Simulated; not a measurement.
# Tb2N2, LDA +U: a self-consistent calculation at fixed positions

Program: an electronic-structure code (development build), plane waves with its own PAW datasets. The cell is a known structure type with other elements put in, at an estimated volume. It was generated, and needn't be a real material.

## Input

Lengths are in Å, energies in eV and positions fractional. Keys for the starting density, mixing and convergence are left out.

```yaml
crystal:
  lattice:
    - [4.87675829, 2.43837915, 2.43837915]
    - [2.43837915, 4.87675829, 2.43837915]
    - [2.43837915, 2.43837915, 4.87675829]
  atoms:
    - { symbol: Tb, position: [0.0, 0.0, 0.0], spin: 6.0 }
    - { symbol: Tb, position: [0.5, 0.5, 0.5], spin: 6.0 }
    - { symbol: "N", position: [0.25, 0.25, 0.25] }
    - { symbol: "N", position: [0.75, 0.75, 0.75] }
kpoints:
  mp_grid: { grid: [6, 6, 6], shift: [0.5, 0.5, 0.5] }
magnetization:
  spin_polarized: true
scf:
  occupations: { method: fermi_dirac }
hamiltonian:
  pseudopotentials: { kind: paw }
  xc: lda
  hubbard:
    projectors: all-electron-ortho-atomic
    sites: [{ species: Tb, l: f, u_eff: 3.2 }]
basis:
  ecutwfc: 420
```

## Result

- Free energy: -20221.5008 eV per cell, -5055.3752 eV per atom (its zero depends on the PAW datasets)
- Energy extrapolated to zero smearing: -20221.4948 eV per cell
- Valence electrons: 48
- k-points at the start of the run: 28
- Spin: collinear
- Total spin moment of the cell: about 12.0 μB

Electrons near each atom are the smooth valence density's integral over a sphere (radii in Å: Tb 1.40, N 1.02). The spheres may overlap, only waves up to 11 Å⁻¹ are summed, and the values aren't ionic charges. The spin moments are the program's own, from other spheres that don't overlap.

| Atom | Electrons | Spin moment, μB |
|---|---|---|
| Tb 1 | 16.92 | 5.92 |
| Tb 2 | 16.92 | 5.92 |
| N 3 | 4.82 | -0.08 |
| N 4 | 4.82 | -0.08 |

Long-wave Fourier components of the smooth valence density, as its integral over the cell times exp(-iG·r), in electrons:

| h k l | d, Å | Re | Im |
|---|---|---|---|
| 2 2 2 | 2.816 | 15.3 | 0.00 |
| 1 0 1 | 2.816 | 15.3 | 0.00 |
| 1 1 0 | 2.816 | 15.3 | 0.00 |
| 0 1 1 | 2.816 | 15.3 | 0.00 |
| 1 1 2 | 2.438 | 24.8 | 0.00 |
| 1 2 1 | 2.438 | 24.8 | 0.00 |
| 2 1 1 | 2.438 | 24.8 | 0.00 |
| 3 3 2 | 1.724 | 14.9 | 0.00 |
| 2 3 3 | 1.724 | 14.9 | 0.00 |
| 3 2 3 | 1.724 | 14.9 | 0.00 |
| 0 1 -1 | 1.724 | 14.9 | 0.00 |
| 1 0 -1 | 1.724 | 14.9 | 0.00 |
| 1 -1 0 | 1.724 | 14.9 | 0.00 |
| 3 3 4 | 1.470 | 6.98 | 0.00 |

This state isn't known to be the ground state. An open f shell has many self-consistent states, and a run often ends in a higher one.
